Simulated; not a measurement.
# RbCd4Ge3, PBEsol: a self-consistent calculation at fixed positions

Program: an electronic-structure code (development build), plane waves with its own PAW datasets. The cell is a known structure type with other elements put in, at an estimated volume. It was generated, and needn't be a real material.

## Input

Lengths are in Å, energies in eV and positions fractional. Keys for the starting density, mixing and convergence are left out.

```yaml
crystal:
  lattice:
    - [4.467212, 0.0, 0.0]
    - [-2.233606, 3.868722, 0.0]
    - [-2.233606, 1.289574, 12.293349]
  atoms:
    - { symbol: Rb, position: [0.5, 0.5, 0.5] }
    - { symbol: Cd, position: [0.08647, 0.91353, 0.25941] }
    - { symbol: Cd, position: [0.91353, 0.08647, 0.74059] }
    - { symbol: Cd, position: [0.30242, 0.69758, 0.90726] }
    - { symbol: Cd, position: [0.69758, 0.30242, 0.09274] }
    - { symbol: Ge, position: [0.231, 0.769, 0.693] }
    - { symbol: Ge, position: [0.769, 0.231, 0.307] }
    - { symbol: Ge, position: [0.0, 0.0, 0.0] }
kpoints:
  mp_grid: { grid: [5, 5, 2], shift: [0.0, 0.0, 0.5] }
magnetization:
  spin_polarized: false
scf:
  occupations: { method: cold, width: 0.0137 }
  lower_state_search: "off"
hamiltonian:
  pseudopotentials: { kind: paw }
  xc: pbesol
basis:
  ecutwfc: 420
```

## Result

- Free energy: -48712.9801 eV per cell, -6089.1225 eV per atom (its zero depends on the PAW datasets)
- Energy extrapolated to zero smearing: -48712.9800 eV per cell
- Valence electrons: 131
- k-points at the start of the run: 15
- Spin: not polarised

Electrons near each atom are the smooth valence density's integral over a sphere (radii in Å: Rb 1.40, Cd 1.40, Ge 1.40). The spheres may overlap, only waves up to 11 Å⁻¹ are summed, and the values aren't ionic charges.

| Atom | Electrons |
|---|---|
| Rb 1 | 7.43 |
| Cd 2 | 18.82 |
| Cd 3 | 18.82 |
| Cd 4 | 18.75 |
| Cd 5 | 18.75 |
| Ge 6 | 12.89 |
| Ge 7 | 12.89 |
| Ge 8 | 12.77 |

Long-wave Fourier components of the smooth valence density, as its integral over the cell times exp(-iG·r), in electrons:

| h k l | d, Å | Re | Im |
|---|---|---|---|
| 0 0 1 | 12.293 | 25.8 | 0.00 |
| 0 0 2 | 6.147 | -20.8 | 0.00 |
| 0 0 3 | 4.098 | 25.4 | 0.00 |
| 0 1 0 | 3.848 | 24.5 | 0.00 |
| 1 0 0 | 3.848 | 24.5 | 0.00 |
| 1 -1 -1 | 3.848 | 24.5 | 0.00 |
| 0 1 1 | 3.786 | -14.9 | 0.00 |
| 1 0 -1 | 3.786 | -14.9 | 0.00 |
| 1 -1 0 | 3.786 | -14.9 | 0.00 |
| 0 1 -1 | 3.567 | 25.0 | 0.00 |
| 1 0 1 | 3.567 | 25.0 | 0.00 |
| 1 -1 -2 | 3.567 | 25.0 | 0.00 |
| 0 1 2 | 3.426 | -38.4 | 0.00 |
| 1 0 -2 | 3.426 | -38.4 | 0.00 |

This state isn't known to be the ground state.
